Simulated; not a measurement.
# SrF3Co, B3LYP: a self-consistent calculation at fixed positions

Program: an electronic-structure code (development build), plane waves with its own PAW datasets. The cell is a crystal's, with a point defect. It was generated, and needn't be a real material.

## Input

Lengths are in Å, energies in eV and positions fractional. Keys for the starting density, mixing and convergence are left out.

```yaml
crystal:
  lattice:
    - [3.997237, 0.01474, 0.000373]
    - [0.01474, 4.014968, 0.01091]
    - [0.000373, 0.01091, 4.025713]
  atoms:
    - { symbol: Sr, position: [0.931699, 0.014628, 0.018965] }
    - { symbol: F, position: [0.970198, 0.579524, 0.516164] }
    - { symbol: F, position: [0.524482, 0.018952, 0.483209] }
    - { symbol: F, position: [0.479909, 0.500764, 0.004279] }
    - { symbol: Co, position: [0.487967, 0.473131, 0.470986], spin: 3.0 }
kpoints:
  mp_grid: { grid: [3, 3, 3], shift: [0, 0, 0] }
magnetization:
  spin_polarized: true
scf:
  occupations: { method: methfessel_paxton, width: 0.0403 }
hamiltonian:
  pseudopotentials: { kind: paw }
  xc: b3lyp
basis:
  ecutwfc: 420
```

## Result

The hybrid ran on the mesh above. Its free energy and density were then corrected to a 5×5×5 mesh, by adding the change that a BLYP run showed between the two meshes.

- Free energy: -11124.7334 eV per cell, -2224.9467 eV per atom (its zero depends on the PAW datasets)
- Valence electrons: 48
- k-points at the start of the run: 14
- Spin: collinear
- Total spin moment of the cell: about 2.0 μB

Electrons near each atom are the smooth valence density's integral over a sphere (radii in Å: Sr 1.40, F 0.96, Co 1.39). The spheres may overlap, only waves up to 11 Å⁻¹ are summed, and the values aren't ionic charges. The spin moments are the program's own, from other spheres that don't overlap.

| Atom | Electrons | Spin moment, μB |
|---|---|---|
| Sr 1 | 7.94 | -0.01 |
| F 2 | 6.78 | 0.04 |
| F 3 | 6.82 | 0.03 |
| F 4 | 6.80 | 0.03 |
| Co 5 | 17.28 | 1.71 |

Long-wave Fourier components of the smooth valence density, as its integral over the cell times exp(-iG·r), in electrons:

| h k l | d, Å | Re | Im |
|---|---|---|---|
| 0 0 1 | 4.026 | -14.2 | -3.51 |
| 0 1 0 | 4.015 | -13.5 | -0.69 |
| 1 0 0 | 3.997 | -14.9 | 2.80 |
| 0 1 1 | 2.850 | 9.56 | 0.55 |
| 1 1 0 | 2.843 | 11.2 | 8.25 |
| 1 0 1 | 2.837 | 10.8 | 3.25 |
| 1 0 -1 | 2.836 | 10.7 | -2.78 |
| 0 1 -1 | 2.835 | 11.1 | -1.04 |
| 1 -1 0 | 2.822 | 11.9 | -1.52 |
| 1 1 1 | 2.327 | 6.65 | -6.10 |
| 1 1 -1 | 2.318 | 5.40 | -1.30 |
| 1 -1 -1 | 2.315 | 4.48 | 8.27 |
| 1 -1 1 | 2.307 | 5.10 | 3.64 |
| 0 0 2 | 2.013 | 23.3 | 2.79 |

This state isn't known to be the ground state. A hybrid can settle in a wrong state on a partly filled d or f shell, so these values are doubtful.
